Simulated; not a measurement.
# S2K2Rb2, PBE: a self-consistent calculation at fixed positions

Program: an electronic-structure code (development build), plane waves with its own PAW datasets. The cell is a known structure type with other elements put in, then strained and with its atoms displaced. It was generated, and needn't be a real material. It carries a charge of -2 e.

## Input

Lengths are in Å, energies in eV and positions fractional. Keys for the starting density, mixing and convergence are left out.

```yaml
crystal:
  lattice:
    - [5.242021, 0.030449, 0.04572]
    - [0.030449, 5.266916, 0.048506]
    - [0.074503, 0.079043, 8.456268]
  atoms:
    - { symbol: S, position: [0.262568, 0.257701, 0.213266] }
    - { symbol: S, position: [0.75763, 0.755381, 0.725037] }
    - { symbol: K, position: [0.771345, 0.179804, 0.984834] }
    - { symbol: K, position: [0.238663, 0.805511, 0.934848] }
    - { symbol: Rb, position: [0.217978, 0.241516, 0.64665] }
    - { symbol: Rb, position: [0.740173, 0.771093, 0.368908] }
kpoints:
  mp_grid: { grid: [4, 4, 2], shift: [0.5, 0.0, 0.5] }
magnetization:
  spin_polarized: false
scf:
  occupations: { method: gaussian, width: 0.2271 }
  lower_state_search: "off"
hamiltonian:
  pseudopotentials: { kind: paw }
  xc: pbe
total_charge: -2
basis:
  ecutwfc: 420
```

## Result

- Free energy: -11408.6450 eV per cell, -1901.4408 eV per atom (its zero depends on the PAW datasets)
- Energy extrapolated to zero smearing: -11408.5813 eV per cell
- Valence electrons: 50
- k-points at the start of the run: 16
- Spin: not polarised

Electrons near each atom are the smooth valence density's integral over a sphere (radii in Å: S 1.32, K 1.40, Rb 1.40). The spheres may overlap, only waves up to 11 Å⁻¹ are summed, and the values aren't ionic charges.

| Atom | Electrons |
|---|---|
| S 1 | 5.21 |
| S 2 | 5.30 |
| K 3 | 7.91 |
| K 4 | 7.92 |
| Rb 5 | 7.51 |
| Rb 6 | 7.51 |

Long-wave Fourier components of the smooth valence density, as the integral over the cell of the density times exp(-iG·r), in electrons:

| h k l | d, Å | Re | Im |
|---|---|---|---|
| 0 0 1 | 8.454 | 5.84 | 4.54 |
| 0 1 0 | 5.266 | 6.57 | 0.19 |
| 1 0 0 | 5.241 | 2.20 | 0.08 |
| 0 1 1 | 4.507 | 2.67 | -1.20 |
| 1 0 1 | 4.490 | 3.15 | 0.28 |
| 0 1 -1 | 4.433 | 5.31 | -3.54 |
| 1 0 -1 | 4.420 | -1.71 | -3.77 |
| 0 0 2 | 4.227 | 0.86 | 2.91 |
| 1 1 0 | 3.736 | -6.36 | 0.02 |
| 1 -1 0 | 3.694 | 7.27 | 2.38 |
| 1 1 1 | 3.450 | 17.9 | 3.23 |
| 1 -1 -1 | 3.386 | -15.7 | 1.92 |
| 1 1 -1 | 3.386 | 14.2 | -1.55 |
| 1 -1 1 | 3.384 | -14.4 | -2.21 |

This state isn't known to be the ground state.
